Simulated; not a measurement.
# Na4Zn2Si2O7C, a composed functional: a self-consistent calculation at fixed positions

Program: an electronic-structure code (development build), plane waves with its own PAW datasets. The cell is a crystal's, with a point defect. It was generated, and needn't be a real material.

## Input

Lengths are in Å, energies in eV and positions fractional. Keys for the starting density, mixing and convergence are left out.

```yaml
crystal:
  lattice:
    - [7.068765, -0.041294, 0.127779]
    - [-0.032, 5.494452, 0.054845]
    - [0.086166, 0.052882, 5.246601]
  atoms:
    - { symbol: Na, position: [0.752687, 0.708252, 0.975967] }
    - { symbol: Na, position: [0.264156, 0.27728, 0.476285] }
    - { symbol: Na, position: [0.470514, 0.177862, 0.993441] }
    - { symbol: Na, position: [0.015858, 0.802561, 0.504405] }
    - { symbol: Zn, position: [0.001134, 0.2059, 0.997118] }
    - { symbol: Zn, position: [0.511855, 0.811681, 0.500462] }
    - { symbol: Si, position: [0.248387, 0.704565, 0.004157] }
    - { symbol: Si, position: [0.755973, 0.344018, 0.505923] }
    - { symbol: O, position: [0.734137, 0.60861, 0.449857] }
    - { symbol: C, position: [0.240521, 0.396132, 0.940528] }
    - { symbol: O, position: [0.561207, 0.147239, 0.460325] }
    - { symbol: O, position: [0.036028, 0.874833, 0.920838] }
    - { symbol: O, position: [0.96413, 0.229704, 0.356066] }
    - { symbol: O, position: [0.439102, 0.77795, 0.836583] }
    - { symbol: O, position: [0.295419, 0.696217, 0.294513] }
    - { symbol: O, position: [0.788777, 0.318407, 0.826838] }
kpoints:
  mp_grid: { grid: [3, 4, 4], shift: [0.0, 0.5, 0.5] }
magnetization:
  spin_polarized: false
scf:
  occupations: { method: fermi_dirac, width: 0.0404 }
  lower_state_search: "off"
hamiltonian:
  pseudopotentials: { kind: paw }
  xc:
    exchange: { pbe: { weight: 1.0, kappa: 1.188, mu: 0.2762 } }
    correlation: pbesol
total_charge: 1
basis:
  ecutwfc: 420
```

## Result

- Free energy: -18285.8835 eV per cell, -1142.8677 eV per atom (its zero depends on the PAW datasets)
- Energy extrapolated to zero smearing: -18285.8612 eV per cell
- Valence electrons: 113
- k-points at the start of the run: 24
- Spin: not polarised

Electrons near each atom are the smooth valence density's integral over a sphere (radii in Å: Na 1.40, Zn 1.40, Si 1.40, O 0.95, C 1.06). The spheres may overlap, only waves up to 11 Å⁻¹ are summed, and the values aren't ionic charges.

| Atom | Electrons |
|---|---|
| Na 1 | 8.39 |
| Na 2 | 8.41 |
| Na 3 | 8.53 |
| Na 4 | 8.41 |
| Zn 5 | 12.19 |
| Zn 6 | 12.14 |
| Si 7 | 6.46 |
| Si 8 | 6.59 |
| O 9 | 5.96 |
| C 10 | 3.68 |
| O 11 | 5.76 |
| O 12 | 5.72 |
| O 13 | 5.73 |
| O 14 | 5.84 |
| O 15 | 5.84 |
| O 16 | 5.78 |

Long-wave Fourier components of the smooth valence density, as its integral over the cell times exp(-iG·r), in electrons:

| h k l | d, Å | Re | Im |
|---|---|---|---|
| 1 0 0 | 7.065 | -0.33 | 0.64 |
| 0 1 0 | 5.493 | 5.03 | 1.22 |
| 0 0 1 | 5.243 | -2.10 | 1.63 |
| 1 -1 0 | 4.363 | 1.52 | 5.59 |
| 1 1 0 | 4.311 | -3.68 | -13.1 |
| 1 0 1 | 4.282 | 5.34 | -1.04 |
| 1 0 -1 | 4.142 | 15.7 | 2.36 |
| 0 1 1 | 3.832 | -1.48 | -7.96 |
| 0 1 -1 | 3.755 | 3.26 | -11.0 |
| 2 0 0 | 3.533 | 14.7 | 4.91 |
| 1 1 1 | 3.393 | 6.92 | -0.73 |
| 1 -1 1 | 3.362 | 7.65 | 0.18 |
| 1 -1 -1 | 3.345 | -0.44 | 1.31 |
| 1 1 -1 | 3.271 | 3.26 | -1.99 |

This state isn't known to be the ground state.
